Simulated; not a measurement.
# InF4, HSE06: a self-consistent calculation at fixed positions

Program: an electronic-structure code (development build), plane waves with its own PAW datasets. The system is an isolated atom, molecule or cluster in a periodic box.

## Input

Lengths are in Å, energies in eV and positions fractional. Keys for the starting density, mixing and convergence are left out.

```yaml
crystal:
  lattice:
    - [10.950535, 0.0, 0.0]
    - [0.0, 10.950535, 0.0]
    - [0.0, 0.0, 10.950535]
  atoms:
    - { symbol: In, position: [0.5, 0.5, 0.5], spin: 1.0 }
    - { symbol: F, position: [0.600075669, 0.600075669, 0.600075669] }
    - { symbol: F, position: [0.600075669, 0.399924331, 0.399924331] }
    - { symbol: F, position: [0.399924331, 0.600075669, 0.399924331] }
    - { symbol: F, position: [0.399924331, 0.399924331, 0.600075669] }
kpoints:
  mp_grid: { grid: [1, 1, 1], shift: [0, 0, 0] }
magnetization:
  spin_polarized: true
scf:
  occupations: { method: fermi_dirac, width: 0.0168 }
hamiltonian:
  pseudopotentials: { kind: paw }
  xc: hse06
basis:
  ecutwfc: 420
```

## Result

- Free energy: -8829.4241 eV per cell, -1765.8848 eV per atom (its zero depends on the PAW datasets)
- Energy extrapolated to zero smearing: -8829.4241 eV per cell
- Valence electrons: 41
- k-points at the start of the run: 1
- Spin: collinear
- Total spin moment of the cell: about 1.0 μB

Electrons near each atom are the smooth valence density's integral over a sphere (radii in Å: In 1.40, F 0.96). The spheres may overlap, only waves up to 11 Å⁻¹ are summed, and the values aren't ionic charges. The spin moments are the program's own, from other spheres that don't overlap.

| Atom | Electrons | Spin moment, μB |
|---|---|---|
| In 1 | 12.23 | 0.04 |
| F 2 | 6.66 | 0.24 |
| F 3 | 6.66 | 0.24 |
| F 4 | 6.66 | 0.24 |
| F 5 | 6.66 | 0.24 |

Long-wave Fourier components of the smooth valence density, as its integral over the cell times exp(-iG·r), in electrons:

| h k l | d, Å | Re | Im |
|---|---|---|---|
| 0 0 1 | 10.950 | -34.4 | 0.00 |
| 0 1 0 | 10.950 | -34.4 | 0.00 |
| 1 0 0 | 10.950 | -34.4 | 0.00 |
| 0 1 1 | 7.743 | 29.2 | 0.00 |
| 0 1 -1 | 7.743 | 29.2 | 0.00 |
| 1 0 1 | 7.743 | 29.1 | 0.00 |
| 1 0 -1 | 7.743 | 29.1 | 0.00 |
| 1 1 0 | 7.743 | 29.2 | 0.00 |
| 1 -1 0 | 7.743 | 29.2 | 0.00 |
| 1 1 1 | 6.322 | -24.9 | -5.55 |
| 1 1 -1 | 6.322 | -24.9 | 5.55 |
| 1 -1 1 | 6.322 | -24.9 | 5.55 |
| 1 -1 -1 | 6.322 | -24.9 | -5.55 |
| 0 0 2 | 5.475 | 18.4 | 0.00 |

This state isn't known to be the ground state.
